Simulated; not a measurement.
# S2TlZn2, a composed functional: a self-consistent calculation at fixed positions

Program: an electronic-structure code (development build), plane waves with its own PAW datasets. The cell is a known structure type with other elements put in, then strained and with its atoms displaced. It was generated, and needn't be a real material.

## Input

Lengths are in Å, energies in eV and positions fractional. Keys for the starting density, mixing and convergence are left out.

```yaml
crystal:
  lattice:
    - [0.014724, 3.820873, -0.012592]
    - [3.808662, 0.014724, -0.037412]
    - [1.976477, 1.939603, -6.712485]
  atoms:
    - { symbol: S, position: [0.277981, 0.403741, 0.331364] }
    - { symbol: S, position: [0.61825, 0.626345, 0.679964] }
    - { symbol: Tl, position: [0.934677, 0.044636, 0.009214] }
    - { symbol: Zn, position: [0.672235, 0.267589, 0.496725] }
    - { symbol: Zn, position: [0.227895, 0.797153, 0.539651] }
kpoints:
  mp_grid: { grid: [3, 3, 2], shift: [0, 0, 0] }
magnetization:
  spin_polarized: false
scf:
  occupations: { method: fermi_dirac }
hamiltonian:
  pseudopotentials: { kind: paw }
  xc:
    exchange: pbe
    correlation: pbe
    exx: { coeff: 0.344, omega: 0.113 }
basis:
  ecutwfc: 420
```

## Result

The hybrid ran on the mesh above. Its free energy and density were then corrected to a 5×5×3 mesh, by adding the change that a PBE run showed between the two meshes.

- Free energy: -19892.4916 eV per cell, -3978.4983 eV per atom (its zero depends on the PAW datasets)
- Valence electrons: 49
- k-points at the start of the run: 10
- Spin: not polarised

Electrons near each atom are the smooth valence density's integral over a sphere (radii in Å: S 1.32, Tl 1.40, Zn 1.40). The spheres may overlap, only waves up to 11 Å⁻¹ are summed, and the values aren't ionic charges.

| Atom | Electrons |
|---|---|
| S 1 | 5.60 |
| S 2 | 5.79 |
| Tl 3 | 11.19 |
| Zn 4 | 12.04 |
| Zn 5 | 12.01 |

Long-wave Fourier components of the smooth valence density, as its integral over the cell times exp(-iG·r), in electrons:

| h k l | d, Å | Re | Im |
|---|---|---|---|
| 0 0 1 | 6.686 | -15.0 | 1.99 |
| 0 1 1 | 3.681 | 2.32 | -1.23 |
| 1 0 1 | 3.680 | 9.62 | 2.92 |
| 1 0 0 | 3.667 | 1.35 | 1.20 |
| 0 1 0 | 3.644 | 4.28 | -2.14 |
| 0 0 2 | 3.343 | 20.8 | -4.55 |
| 0 1 2 | 2.924 | 16.4 | -5.87 |
| 1 0 2 | 2.910 | 4.15 | 2.63 |
| 1 0 -1 | 2.892 | 11.2 | 5.02 |
| 0 1 -1 | 2.868 | 11.6 | -1.76 |
| 1 1 1 | 2.708 | -4.30 | 1.36 |
| 1 -1 0 | 2.687 | -5.29 | -2.27 |
| 1 1 2 | 2.526 | 16.0 | -1.87 |
| 1 -1 -1 | 2.501 | 13.9 | 11.5 |

This state isn't known to be the ground state.
